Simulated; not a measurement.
# Li11Cl12, LDA: a self-consistent calculation at fixed positions

Program: an electronic-structure code (development build), plane waves with its own PAW datasets. The cell is a crystal's, with a point defect. It was generated, and needn't be a real material.

## Input

Lengths are in Å, energies in eV and positions fractional. Keys for the starting density, mixing and convergence are left out.

```yaml
crystal:
  lattice:
    - [0.0, 5.19896688, 5.19896688]
    - [5.19896688, 0.0, 5.19896688]
    - [7.79845032, 7.79845032, 0.0]
  atoms:
    - { symbol: Li, position: [0.0, 0.0, 0.333333333] }
    - { symbol: Li, position: [0.0, 0.0, 0.666666667] }
    - { symbol: Li, position: [0.0, 0.5, 0.0] }
    - { symbol: Li, position: [0.0, 0.5, 0.333333333] }
    - { symbol: Li, position: [0.0, 0.5, 0.666666667] }
    - { symbol: Li, position: [0.5, 0.0, 0.0] }
    - { symbol: Li, position: [0.5, 0.0, 0.333333333] }
    - { symbol: Li, position: [0.5, 0.0, 0.666666667] }
    - { symbol: Li, position: [0.5, 0.5, 0.0] }
    - { symbol: Li, position: [0.5, 0.5, 0.333333333] }
    - { symbol: Li, position: [0.5, 0.5, 0.666666667] }
    - { symbol: Cl, position: [0.25, 0.25, 0.166666667] }
    - { symbol: Cl, position: [0.25, 0.25, 0.5] }
    - { symbol: Cl, position: [0.258517938, 0.258517938, 0.827654708], spin: 0.1667 }
    - { symbol: Cl, position: [0.258517938, 0.741482062, 0.172345292], spin: 0.1667 }
    - { symbol: Cl, position: [0.25, 0.75, 0.5] }
    - { symbol: Cl, position: [0.258517938, 0.741482062, 0.827654708], spin: 0.1667 }
    - { symbol: Cl, position: [0.741482062, 0.258517938, 0.172345292], spin: 0.1667 }
    - { symbol: Cl, position: [0.75, 0.25, 0.5] }
    - { symbol: Cl, position: [0.741482062, 0.258517938, 0.827654708], spin: 0.1667 }
    - { symbol: Cl, position: [0.741482062, 0.741482062, 0.172345292], spin: 0.1667 }
    - { symbol: Cl, position: [0.75, 0.75, 0.5] }
    - { symbol: Cl, position: [0.75, 0.75, 0.833333333] }
kpoints:
  mp_grid: { grid: [3, 3, 2], shift: [0.5, 0.5, 0.0] }
magnetization:
  spin_polarized: true
scf:
  occupations: { method: fermi_dirac, width: 0.089 }
hamiltonian:
  pseudopotentials: { kind: paw }
  xc: lda
basis:
  ecutwfc: 420
```

## Result

- Free energy: -14786.4115 eV per cell, -642.8875 eV per atom (its zero depends on the PAW datasets)
- Energy extrapolated to zero smearing: -14786.2801 eV per cell
- Valence electrons: 117
- k-points at the start of the run: 8
- Spin: collinear, with every site's spin moment under 0.01 μB

Electrons near each atom are the smooth valence density's integral over a sphere (radii in Å: Li 1.40, Cl 1.28). The spheres may overlap, only waves up to 11 Å⁻¹ are summed, and the values aren't ionic charges.

| Atom | Electrons |
|---|---|
| Li 1 | 2.59 |
| Li 2 | 2.59 |
| Li 3 | 2.59 |
| Li 4 | 2.59 |
| Li 5 | 2.59 |
| Li 6 | 2.59 |
| Li 7 | 2.59 |
| Li 8 | 2.59 |
| Li 9 | 2.59 |
| Li 10 | 2.70 |
| Li 11 | 2.70 |
| Cl 12 | 6.20 |
| Cl 13 | 6.20 |
| Cl 14 | 6.16 |
| Cl 15 | 6.16 |
| Cl 16 | 6.20 |
| Cl 17 | 6.16 |
| Cl 18 | 6.16 |
| Cl 19 | 6.20 |
| Cl 20 | 6.16 |
| Cl 21 | 6.16 |
| Cl 22 | 6.20 |
| Cl 23 | 6.20 |

Long-wave Fourier components of the smooth valence density, as its integral over the cell times exp(-iG·r), in electrons:

| h k l | d, Å | Re | Im |
|---|---|---|---|
| 0 0 1 | 9.005 | -3.89 | 0.00 |
| 1 1 1 | 6.367 | -3.96 | 0.00 |
| 0 1 0 | 6.003 | -4.36 | 0.00 |
| 1 0 0 | 6.003 | -4.36 | 0.00 |
| 0 1 1 | 6.003 | -3.08 | 0.00 |
| 1 0 1 | 6.003 | -3.08 | 0.00 |
| 1 1 0 | 5.199 | -2.16 | 0.00 |
| 1 1 2 | 5.199 | -4.04 | 0.00 |
| 0 0 2 | 4.502 | -4.12 | 0.00 |
| 0 1 2 | 4.368 | -1.54 | 0.00 |
| 1 0 2 | 4.368 | -1.54 | 0.00 |
| 0 1 -1 | 4.368 | -3.07 | 0.00 |
| 1 0 -1 | 4.368 | -3.07 | 0.00 |
| 1 -1 0 | 3.676 | -1.81 | 0.00 |

This state isn't known to be the ground state.
